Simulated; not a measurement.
# Pt2Si2Th, PBE: a self-consistent calculation at fixed positions

Program: an electronic-structure code (development build), plane waves with its own PAW datasets. The cell is a known structure type with other elements put in, at an estimated volume. It was generated, and needn't be a real material.

## Input

Lengths are in Å, energies in eV and positions fractional. Keys for the starting density, mixing and convergence are left out.

```yaml
crystal:
  lattice:
    - [0.0, 4.178624, 0.0]
    - [4.178624, 0.0, 0.0]
    - [2.089312, 2.089312, -4.950078]
  atoms:
    - { symbol: Pt, position: [0.75, 0.25, 0.5] }
    - { symbol: Pt, position: [0.25, 0.75, 0.5] }
    - { symbol: Si, position: [0.375, 0.375, 0.25] }
    - { symbol: Si, position: [0.625, 0.625, 0.75] }
    - { symbol: Th, position: [0.0, 0.0, 0.0] }
kpoints:
  mp_grid: { grid: [5, 5, 4], shift: [0.0, 0.0, 0.0] }
magnetization:
  spin_polarized: false
scf:
  occupations: { method: fermi_dirac }
  lower_state_search: "off"
hamiltonian:
  pseudopotentials: { kind: paw }
  xc: pbe
basis:
  ecutwfc: 420
```

## Result

- Free energy: -39556.2526 eV per cell, -7911.2505 eV per atom (its zero depends on the PAW datasets)
- Energy extrapolated to zero smearing: -39556.2113 eV per cell
- Valence electrons: 56
- k-points at the start of the run: 33
- Spin: not polarised

Electrons near each atom are the smooth valence density's integral over a sphere (radii in Å: Pt 1.40, Si 1.40, Th 1.40). The spheres may overlap, only waves up to 11 Å⁻¹ are summed, and the values aren't ionic charges.

| Atom | Electrons |
|---|---|
| Pt 1 | 17.35 |
| Pt 2 | 17.35 |
| Si 3 | 3.93 |
| Si 4 | 3.93 |
| Th 5 | 8.56 |

Long-wave Fourier components of the smooth valence density, as its integral over the cell times exp(-iG·r), in electrons:

| h k l | d, Å | Re | Im |
|---|---|---|---|
| 0 0 1 | 4.950 | -21.9 | 0.00 |
| 0 1 0 | 3.850 | 3.15 | 0.00 |
| 0 1 1 | 3.850 | 3.15 | 0.00 |
| 1 0 0 | 3.850 | 3.15 | 0.00 |
| 1 0 1 | 3.850 | 3.15 | 0.00 |
| 1 1 1 | 2.955 | -15.8 | 0.00 |
| 1 -1 0 | 2.955 | -15.8 | 0.00 |
| 0 1 2 | 2.590 | 3.53 | 0.00 |
| 0 1 -1 | 2.590 | 3.53 | 0.00 |
| 1 0 2 | 2.590 | 3.53 | 0.00 |
| 1 0 -1 | 2.590 | 3.53 | 0.00 |
| 1 1 0 | 2.537 | 20.6 | 0.00 |
| 1 1 2 | 2.537 | 20.6 | 0.00 |
| 1 -1 1 | 2.537 | 20.6 | 0.00 |

This state isn't known to be the ground state.
